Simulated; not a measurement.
# Ge4Rh4Tb2, r2SCAN: a self-consistent calculation at fixed positions

Program: an electronic-structure code (development build), plane waves with its own PAW datasets. The cell is strained, with displaced atoms. It was generated, and needn't be a real material.

## Input

Lengths are in Å, energies in eV and positions fractional. Keys for the starting density, mixing and convergence are left out.

```yaml
crystal:
  lattice:
    - [-0.261436, 8.301002, 0.091446]
    - [4.047357, -0.130718, -0.079064]
    - [2.057006, 1.952821, -5.125552]
  atoms:
    - { symbol: Ge, position: [0.212542, 0.447677, 0.219179] }
    - { symbol: Ge, position: [0.710167, 0.367981, 0.270951] }
    - { symbol: Ge, position: [0.310796, 0.670005, 0.747819] }
    - { symbol: Ge, position: [0.850114, 0.610505, 0.754998] }
    - { symbol: Rh, position: [0.37568, 0.3281, 0.560853] }
    - { symbol: Rh, position: [0.898621, 0.258709, 0.442545] }
    - { symbol: Rh, position: [0.152499, 0.746807, 0.482178] }
    - { symbol: Rh, position: [0.625276, 0.686524, 0.544641] }
    - { symbol: Tb, position: [0.018591, 0.010013, 0.963058] }
    - { symbol: Tb, position: [0.48798, 0.907499, 0.948534] }
kpoints:
  mp_grid: { grid: [3, 5, 4], shift: [0.5, 0.5, 0.5] }
magnetization:
  spin_polarized: false
scf:
  occupations: { method: fermi_dirac }
  lower_state_search: standard
hamiltonian:
  pseudopotentials: { kind: paw }
  xc: r2scan
basis:
  ecutwfc: 500
```

## Result

- Free energy: -62778.8295 eV per cell, -6277.8830 eV per atom (its zero depends on the PAW datasets)
- Energy extrapolated to zero smearing: -62778.6645 eV per cell
- Valence electrons: 162
- k-points at the start of the run: 30
- Spin: not polarised

Electrons near each atom are the smooth valence density's integral over a sphere (radii in Å: Ge 1.40, Rh 1.40, Tb 1.40). The spheres may overlap, only waves up to 11 Å⁻¹ are summed, and the values aren't ionic charges.

| Atom | Electrons |
|---|---|
| Ge 1 | 13.65 |
| Ge 2 | 13.66 |
| Ge 3 | 14.32 |
| Ge 4 | 13.28 |
| Rh 5 | 16.93 |
| Rh 6 | 16.69 |
| Rh 7 | 16.69 |
| Rh 8 | 16.65 |
| Tb 9 | 16.85 |
| Tb 10 | 17.09 |

Long-wave Fourier components of the smooth valence density, as the integral over the cell of the density times exp(-iG·r), in electrons:

| h k l | d, Å | Re | Im |
|---|---|---|---|
| 1 0 0 | 7.734 | 1.98 | -8.42 |
| 1 0 1 | 5.208 | 6.76 | -13.3 |
| 0 0 1 | 5.105 | -24.1 | 11.5 |
| 2 0 0 | 3.867 | -4.43 | 7.01 |
| 2 0 1 | 3.812 | -0.45 | 14.2 |
| 0 1 1 | 3.805 | 1.62 | 12.4 |
| 0 1 0 | 3.708 | -18.2 | 12.0 |
| 1 0 -1 | 3.693 | -2.83 | 6.19 |
| 1 -1 0 | 3.636 | -4.24 | 8.66 |
| 1 1 1 | 3.506 | -4.18 | -15.0 |
| 1 -1 -1 | 3.330 | -5.95 | -4.30 |
| 1 1 0 | 3.112 | 13.7 | -9.33 |
| 2 -1 0 | 2.988 | 18.2 | -5.19 |
| 2 1 1 | 2.805 | 13.7 | 3.00 |

This state isn't known to be the ground state. Spin polarisation was switched off, and a magnetic state may lie much lower.
